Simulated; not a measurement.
# Pt4Na2SiF6N2, a composed functional: a self-consistent calculation at fixed positions

Program: an electronic-structure code (development build), plane waves with its own PAW datasets. The cell is a stack of two films. It was generated, and needn't be a real material.

## Input

Lengths are in Å, energies in eV and positions fractional. Keys for the starting density, mixing and convergence are left out.

```yaml
crystal:
  lattice:
    - [5.474432, -0.032823, 0.01913]
    - [2.76564, -4.793236, 0.019974]
    - [0.032951, -0.020701, 9.273572]
  atoms:
    - { symbol: Pt, position: [0.986724, 0.668577, 0.075359] }
    - { symbol: Pt, position: [0.17701, 0.822078, 0.278185] }
    - { symbol: Pt, position: [0.466591, 0.676345, 0.067285] }
    - { symbol: Pt, position: [0.992021, 0.157261, 0.072638] }
    - { symbol: Na, position: [0.820318, 0.495593, 0.334697] }
    - { symbol: Na, position: [0.470465, 0.167283, 0.225233] }
    - { symbol: Si, position: [0.224742, 0.149835, 0.673659] }
    - { symbol: F, position: [0.105643, 0.402787, 0.78824] }
    - { symbol: F, position: [0.494909, 0.022285, 0.807805] }
    - { symbol: F, position: [0.120597, 0.993432, 0.807712] }
    - { symbol: F, position: [0.363048, 0.878587, 0.599107] }
    - { symbol: F, position: [0.371359, 0.292126, 0.587791] }
    - { symbol: F, position: [0.948499, 0.28478, 0.587429] }
    - { symbol: "N", position: [0.908808, 0.831604, 0.841909] }
    - { symbol: "N", position: [0.546128, 0.505871, 0.5703] }
kpoints:
  mp_grid: { grid: [4, 4, 2], shift: [0.0, 0.5, 0.5] }
magnetization:
  spin_polarized: false
scf:
  occupations: { method: fermi_dirac }
  lower_state_search: "off"
hamiltonian:
  pseudopotentials: { kind: paw }
  xc: { exchange: slater, correlation: vwn5 }
basis:
  ecutwfc: 420
```

## Result

- Free energy: -58021.0159 eV per cell, -3868.0677 eV per atom (its zero depends on the PAW datasets)
- Energy extrapolated to zero smearing: -58020.8117 eV per cell
- Valence electrons: 146
- k-points at the start of the run: 16
- Spin: not polarised

Electrons near each atom are the smooth valence density's integral over a sphere (radii in Å: Pt 1.40, Na 1.40, Si 1.40, F 0.96, N 1.02). The spheres may overlap, only waves up to 11 Å⁻¹ are summed, and the values aren't ionic charges.

| Atom | Electrons |
|---|---|
| Pt 1 | 16.92 |
| Pt 2 | 17.10 |
| Pt 3 | 16.98 |
| Pt 4 | 16.90 |
| Na 5 | 8.35 |
| Na 6 | 8.31 |
| Si 7 | 10.53 |
| F 8 | 6.81 |
| F 9 | 6.69 |
| F 10 | 6.72 |
| F 11 | 6.89 |
| F 12 | 6.81 |
| F 13 | 6.85 |
| N 14 | 4.13 |
| N 15 | 4.18 |

Long-wave Fourier components of the smooth valence density, as its integral over the cell times exp(-iG·r), in electrons:

| h k l | d, Å | Re | Im |
|---|---|---|---|
| 0 0 1 | 9.273 | 26.0 | -15.1 |
| 0 1 0 | 4.777 | 4.82 | 9.40 |
| 1 1 0 | 4.774 | 7.93 | -21.2 |
| 1 0 0 | 4.725 | 17.3 | -23.1 |
| 0 0 2 | 4.637 | -5.74 | -31.8 |
| 1 1 1 | 4.259 | 4.34 | -15.0 |
| 0 1 1 | 4.254 | 22.1 | 24.2 |
| 0 1 -1 | 4.239 | -12.6 | 8.98 |
| 1 1 -1 | 4.230 | 2.65 | 21.5 |
| 1 0 1 | 4.217 | 19.1 | -3.35 |
| 1 0 -1 | 4.204 | 12.6 | 7.25 |
| 1 1 2 | 3.340 | -0.75 | -16.2 |
| 0 1 2 | 3.334 | -19.5 | 7.25 |
| 0 1 -2 | 3.320 | -10.5 | -3.78 |

This state isn't known to be the ground state.
